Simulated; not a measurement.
# CdNi3N, a composed functional: a self-consistent calculation at fixed positions

Program: an electronic-structure code (development build), plane waves with its own PAW datasets. The cell is strained, with displaced atoms. It was generated, and needn't be a real material.

## Input

Lengths are in Å, energies in eV and positions fractional. Keys for the starting density, mixing and convergence are left out.

```yaml
crystal:
  lattice:
    - [3.855515, 0.006011, 0.015961]
    - [0.006011, 3.884763, 0.00526]
    - [0.015961, 0.00526, 3.71653]
  atoms:
    - { symbol: Cd, position: [0.98545, 0.030654, 0.004605] }
    - { symbol: Ni, position: [0.982816, 0.503506, 0.571726] }
    - { symbol: Ni, position: [0.536189, 0.942407, 0.510952] }
    - { symbol: Ni, position: [0.545059, 0.503162, 0.964366] }
    - { symbol: "N", position: [0.52653, 0.522153, 0.505507] }
kpoints:
  mp_grid: { grid: [3, 3, 3], shift: [0, 0, 0] }
magnetization:
  spin_polarized: false
scf:
  occupations: { method: fermi_dirac }
hamiltonian:
  pseudopotentials: { kind: paw }
  xc:
    exchange: pbe
    correlation: pbe
    exx: [{ coeff: 0.167, omega: 0.765 }, { coeff: 0.074 }]
basis:
  ecutwfc: 420
```

## Result

The hybrid ran on the mesh above. Its free energy and density were then corrected to a 5×5×5 mesh, by adding the change that a PBE run showed between the two meshes.

- Free energy: -26154.4768 eV per cell, -5230.8954 eV per atom (its zero depends on the PAW datasets)
- Valence electrons: 79
- k-points at the start of the run: 14
- Spin: not polarised

Electrons near each atom are the smooth valence density's integral over a sphere (radii in Å: Cd 1.40, Ni 1.38, N 1.02). The spheres may overlap, only waves up to 11 Å⁻¹ are summed, and the values aren't ionic charges.

| Atom | Electrons |
|---|---|
| Cd 1 | 19.04 |
| Ni 2 | 18.43 |
| Ni 3 | 18.61 |
| Ni 4 | 18.66 |
| N 5 | 5.40 |

Long-wave Fourier components of the smooth valence density, as its integral over the cell times exp(-iG·r), in electrons:

| h k l | d, Å | Re | Im |
|---|---|---|---|
| 0 1 0 | 3.885 | -4.67 | 3.57 |
| 1 0 0 | 3.855 | -2.52 | 11.3 |
| 0 0 1 | 3.716 | -2.27 | 10.6 |
| 1 1 0 | 2.741 | 1.94 | -9.00 |
| 1 -1 0 | 2.732 | 3.94 | 5.64 |
| 0 1 1 | 2.689 | 1.55 | -15.5 |
| 1 0 1 | 2.687 | 2.58 | 1.54 |
| 0 1 -1 | 2.682 | 2.70 | 0.72 |
| 1 0 -1 | 2.664 | 5.76 | -1.53 |
| 1 1 1 | 2.214 | 41.3 | -4.70 |
| 1 -1 1 | 2.206 | 38.6 | -8.22 |
| 1 1 -1 | 2.197 | 38.5 | 2.32 |
| 1 -1 -1 | 2.197 | 36.6 | -1.59 |
| 0 2 0 | 1.942 | 38.3 | 2.15 |

This state isn't known to be the ground state.
